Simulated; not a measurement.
# Ce2C4Si2Mg4, PBE: a self-consistent calculation at fixed positions

Program: an electronic-structure code (development build), plane waves with its own PAW datasets. The cell is a stack of two films. It was generated, and needn't be a real material.

## Input

Lengths are in Å, energies in eV and positions fractional. Keys for the starting density, mixing and convergence are left out.

```yaml
crystal:
  lattice:
    - [4.370397, 0.015614, -0.00212]
    - [-1.996286, 3.666928, 0.013789]
    - [-0.007067, 0.050847, 14.605695]
  atoms:
    - { symbol: Ce, position: [0.531782, 0.305104, 0.104343] }
    - { symbol: Ce, position: [0.999863, 0.034261, 0.312416] }
    - { symbol: C, position: [0.117974, 0.594339, 0.187681] }
    - { symbol: C, position: [0.582133, 0.334015, 0.397629] }
    - { symbol: C, position: [0.932247, 0.002483, 0.022122] }
    - { symbol: C, position: [0.409485, 0.744147, 0.230527] }
    - { symbol: Si, position: [0.054422, 0.823262, 0.563727] }
    - { symbol: Si, position: [0.720662, 0.154445, 0.838405] }
    - { symbol: Mg, position: [0.719031, 0.153752, 0.63186] }
    - { symbol: Mg, position: [0.391717, 0.49093, 0.908578] }
    - { symbol: Mg, position: [0.386226, 0.490915, 0.495065] }
    - { symbol: Mg, position: [0.047785, 0.821579, 0.770735] }
kpoints:
  mp_grid: { grid: [5, 5, 2], shift: [0.5, 0.5, 0.5] }
magnetization:
  spin_polarized: false
scf:
  occupations: { method: fermi_dirac }
  lower_state_search: "off"
hamiltonian:
  pseudopotentials: { kind: paw }
  xc: pbe
basis:
  ecutwfc: 420
```

## Result

- Free energy: -23116.6146 eV per cell, -1926.3846 eV per atom (its zero depends on the PAW datasets)
- Energy extrapolated to zero smearing: -23116.4217 eV per cell
- Valence electrons: 88
- k-points at the start of the run: 25
- Spin: not polarised

Electrons near each atom are the smooth valence density's integral over a sphere (radii in Å: Ce 1.40, C 1.06, Si 1.40, Mg 1.40). The spheres may overlap, only waves up to 11 Å⁻¹ are summed, and the values aren't ionic charges.

| Atom | Electrons |
|---|---|
| Ce 1 | 9.26 |
| Ce 2 | 9.25 |
| C 3 | 4.20 |
| C 4 | 3.42 |
| C 5 | 3.26 |
| C 6 | 4.20 |
| Si 7 | 3.26 |
| Si 8 | 3.27 |
| Mg 9 | 8.99 |
| Mg 10 | 8.95 |
| Mg 11 | 9.35 |
| Mg 12 | 8.99 |

Long-wave Fourier components of the smooth valence density, as its integral over the cell times exp(-iG·r), in electrons:

| h k l | d, Å | Re | Im |
|---|---|---|---|
| 0 0 1 | 14.605 | -1.00 | -1.30 |
| 0 0 2 | 7.303 | -1.88 | -0.73 |
| 0 0 3 | 4.869 | -5.37 | 3.04 |
| 1 0 0 | 3.846 | -4.68 | -2.89 |
| 1 0 1 | 3.721 | -4.32 | 0.28 |
| 1 0 -1 | 3.717 | 2.65 | -6.00 |
| 0 1 0 | 3.674 | -3.09 | -5.32 |
| 1 -1 0 | 3.665 | 10.3 | 0.10 |
| 0 0 4 | 3.651 | -2.32 | -4.05 |
| 0 1 1 | 3.569 | -5.43 | 4.35 |
| 1 -1 -1 | 3.558 | 0.88 | 0.93 |
| 0 1 -1 | 3.557 | 1.00 | -0.15 |
| 1 -1 1 | 3.551 | 4.64 | -7.59 |
| 1 0 2 | 3.406 | -7.14 | -0.62 |

This state isn't known to be the ground state.
